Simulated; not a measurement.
# Cu2Rh4S8, r2SCAN: a self-consistent calculation at fixed positions

Program: an electronic-structure code (development build), plane waves with its own PAW datasets. The cell matches entry 9012150 of the Crystallography Open Database, at 1.015 times its volume per atom.

## Input

Lengths are in Å, energies in eV and positions fractional. Keys for the starting density, mixing and convergence are left out.

```yaml
crystal:
  lattice:
    - [0.0, 4.919696, 4.919696]
    - [4.919696, 0.0, 4.919696]
    - [4.919696, 4.919696, 0.0]
  atoms:
    - { symbol: Cu, position: [0.0, 0.0, 0.0] }
    - { symbol: Cu, position: [0.25, 0.25, 0.25] }
    - { symbol: Rh, position: [0.625, 0.625, 0.625] }
    - { symbol: Rh, position: [0.125, 0.625, 0.625] }
    - { symbol: Rh, position: [0.625, 0.625, 0.125] }
    - { symbol: Rh, position: [0.625, 0.125, 0.625] }
    - { symbol: S, position: [0.384, 0.384, 0.384] }
    - { symbol: S, position: [0.402, 0.866, 0.866] }
    - { symbol: S, position: [0.384, 0.384, 0.848] }
    - { symbol: S, position: [0.866, 0.402, 0.866] }
    - { symbol: S, position: [0.848, 0.384, 0.384] }
    - { symbol: S, position: [0.866, 0.866, 0.866] }
    - { symbol: S, position: [0.384, 0.848, 0.384] }
    - { symbol: S, position: [0.866, 0.866, 0.402] }
kpoints:
  mp_grid: { grid: [3, 3, 3], shift: [0.0, 0.0, 0.0] }
magnetization:
  spin_polarized: false
scf:
  occupations: { method: fermi_dirac }
  lower_state_search: "off"
hamiltonian:
  pseudopotentials: { kind: paw }
  xc: r2scan
basis:
  ecutwfc: 500
```

## Result

- Free energy: -46178.3210 eV per cell, -3298.4515 eV per atom (its zero depends on the PAW datasets)
- Energy extrapolated to zero smearing: -46178.2027 eV per cell
- Valence electrons: 154
- k-points at the start of the run: 4
- Spin: not polarised

Electrons near each atom are the smooth valence density's integral over a sphere (radii in Å: Cu 1.40, Rh 1.40, S 1.32). The spheres may overlap, only waves up to 11 Å⁻¹ are summed, and the values aren't ionic charges.

| Atom | Electrons |
|---|---|
| Cu 1 | 18.79 |
| Cu 2 | 18.79 |
| Rh 3 | 16.52 |
| Rh 4 | 16.52 |
| Rh 5 | 16.52 |
| Rh 6 | 16.52 |
| S 7 | 5.50 |
| S 8 | 5.50 |
| S 9 | 5.50 |
| S 10 | 5.50 |
| S 11 | 5.50 |
| S 12 | 5.50 |
| S 13 | 5.50 |
| S 14 | 5.50 |

Long-wave Fourier components of the smooth valence density, as its integral over the cell times exp(-iG·r), in electrons:

| h k l | d, Å | Re | Im |
|---|---|---|---|
| 0 0 1 | 5.681 | -5.65 | 5.65 |
| 0 1 0 | 5.681 | -5.65 | 5.65 |
| 1 0 0 | 5.681 | -5.65 | 5.65 |
| 1 1 1 | 5.681 | -5.65 | -5.65 |
| 1 2 1 | 3.479 | 31.2 | 0.00 |
| 2 1 1 | 3.479 | 31.2 | 0.00 |
| 0 1 -1 | 3.479 | 31.2 | 0.00 |
| 1 0 -1 | 3.479 | 31.2 | 0.00 |
| 1 1 2 | 3.479 | 31.2 | 0.00 |
| 1 -1 0 | 3.479 | 31.2 | 0.00 |
| 0 1 2 | 2.967 | 29.0 | 29.0 |
| 0 2 1 | 2.967 | 29.0 | 29.0 |
| 1 0 2 | 2.967 | 29.0 | 29.0 |
| 1 1 -1 | 2.967 | 29.0 | -29.0 |

This state isn't known to be the ground state.
